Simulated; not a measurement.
# NaPrS2, PBE: a self-consistent calculation at fixed positions

Program: an electronic-structure code (development build), plane waves with its own PAW datasets. The cell is a known structure type with other elements put in, then strained and with its atoms displaced. It was generated, and needn't be a real material.

## Input

Lengths are in Å, energies in eV and positions fractional. Keys for the starting density, mixing and convergence are left out.

```yaml
crystal:
  lattice:
    - [4.066489, 0.000521, -0.012274]
    - [-2.032793, 3.510004, 0.005867]
    - [-2.053399, 1.169309, 6.682062]
  atoms:
    - { symbol: Na, position: [0.010159, 0.971565, 0.001358] }
    - { symbol: Pr, position: [0.517796, 0.4903, 0.505664] }
    - { symbol: S, position: [0.2173, 0.782388, 0.727327] }
    - { symbol: S, position: [0.751676, 0.216877, 0.270905] }
kpoints:
  mp_grid: { grid: [5, 5, 3], shift: [0.5, 0.5, 0.5] }
magnetization:
  spin_polarized: false
scf:
  occupations: { method: fermi_dirac }
  lower_state_search: "off"
hamiltonian:
  pseudopotentials: { kind: paw }
  xc: pbe
basis:
  ecutwfc: 420
```

## Result

- Free energy: -10231.5468 eV per cell, -2557.8867 eV per atom (its zero depends on the PAW datasets)
- Energy extrapolated to zero smearing: -10231.3077 eV per cell
- Valence electrons: 34
- k-points at the start of the run: 38
- Spin: not polarised

Electrons near each atom are the smooth valence density's integral over a sphere (radii in Å: Na 1.40, Pr 1.40, S 1.32). The spheres may overlap, only waves up to 11 Å⁻¹ are summed, and the values aren't ionic charges.

| Atom | Electrons |
|---|---|
| Na 1 | 8.25 |
| Pr 2 | 10.47 |
| S 3 | 5.43 |
| S 4 | 5.38 |

Long-wave Fourier components of the smooth valence density, as its integral over the cell times exp(-iG·r), in electrons:

| h k l | d, Å | Re | Im |
|---|---|---|---|
| 0 0 1 | 6.676 | -3.80 | 0.28 |
| 1 -1 -1 | 3.468 | -1.02 | -0.81 |
| 1 0 0 | 3.463 | 1.09 | 0.38 |
| 0 1 0 | 3.458 | 1.63 | 0.84 |
| 0 0 2 | 3.338 | 7.27 | -0.66 |
| 1 0 -1 | 3.326 | 6.99 | -1.48 |
| 1 -1 0 | 3.314 | 7.04 | -3.36 |
| 0 1 1 | 3.312 | 6.89 | 1.29 |
| 1 -1 -2 | 2.886 | 16.7 | -1.56 |
| 0 1 -1 | 2.874 | 16.3 | 1.71 |
| 1 0 1 | 2.872 | 16.5 | -0.74 |
| 1 0 -2 | 2.651 | 2.38 | -0.03 |
| 0 1 2 | 2.640 | 1.92 | 1.06 |
| 1 -1 1 | 2.637 | 3.42 | -0.41 |

This state isn't known to be the ground state.
